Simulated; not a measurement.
# Br, r2SCAN: a self-consistent calculation at fixed positions

Program: an electronic-structure code (development build), plane waves with its own PAW datasets. The system is an isolated atom, molecule or cluster in a periodic box.

## Input

Lengths are in Å, energies in eV and positions fractional. Keys for the starting density, mixing and convergence are left out.

```yaml
crystal:
  lattice:
    - [8.778959, 0.0, 0.0]
    - [0.0, 9.232726, 0.0]
    - [0.0, 0.0, 9.183093]
  atoms:
    - { symbol: Br, position: [0.5, 0.5, 0.5], spin: 1.0 }
kpoints:
  mp_grid: { grid: [1, 1, 1], shift: [0.0, 0.0, 0.0] }
magnetization:
  spin_polarized: true
scf:
  occupations: { method: fermi_dirac }
hamiltonian:
  pseudopotentials: { kind: paw }
  xc: r2scan
basis:
  ecutwfc: 500
```

## Result

- Free energy: -2791.5305 eV per cell, -2791.5305 eV per atom (its zero depends on the PAW datasets)
- Energy extrapolated to zero smearing: -2791.5224 eV per cell
- Valence electrons: 7
- k-points at the start of the run: 1 (the crystal's symmetry wasn't imposed)
- Spin: collinear
- Total spin moment of the cell: about 1.0 μB

Electrons near each atom are the smooth valence density's integral over a sphere (radii in Å: Br 1.40). The spheres may overlap, only waves up to 11 Å⁻¹ are summed, and the values aren't ionic charges. The spin moments are the program's own, from other spheres that don't overlap.

| Atom | Electrons | Spin moment, μB |
|---|---|---|
| Br 1 | 5.72 | 1.00 |

Long-wave Fourier components of the smooth valence density, as its integral over the cell times exp(-iG·r), in electrons:

| h k l | d, Å | Re | Im |
|---|---|---|---|
| 0 1 0 | 9.233 | -6.33 | 0.00 |
| 0 0 1 | 9.183 | -6.33 | 0.00 |
| 1 0 0 | 8.779 | -6.28 | 0.00 |
| 0 1 1 | 6.511 | 5.79 | 0.00 |
| 0 1 -1 | 6.511 | 5.67 | 0.00 |
| 1 1 0 | 6.362 | 5.62 | 0.00 |
| 1 -1 0 | 6.362 | 5.75 | 0.00 |
| 1 0 1 | 6.346 | 5.61 | 0.00 |
| 1 0 -1 | 6.346 | 5.77 | 0.00 |
| 1 1 1 | 5.230 | -5.07 | 0.00 |
| 1 1 -1 | 5.230 | -5.11 | 0.00 |
| 1 -1 1 | 5.230 | -5.09 | 0.00 |
| 1 -1 -1 | 5.230 | -5.34 | 0.00 |
| 0 2 0 | 4.616 | 4.70 | 0.00 |

This state isn't known to be the ground state.
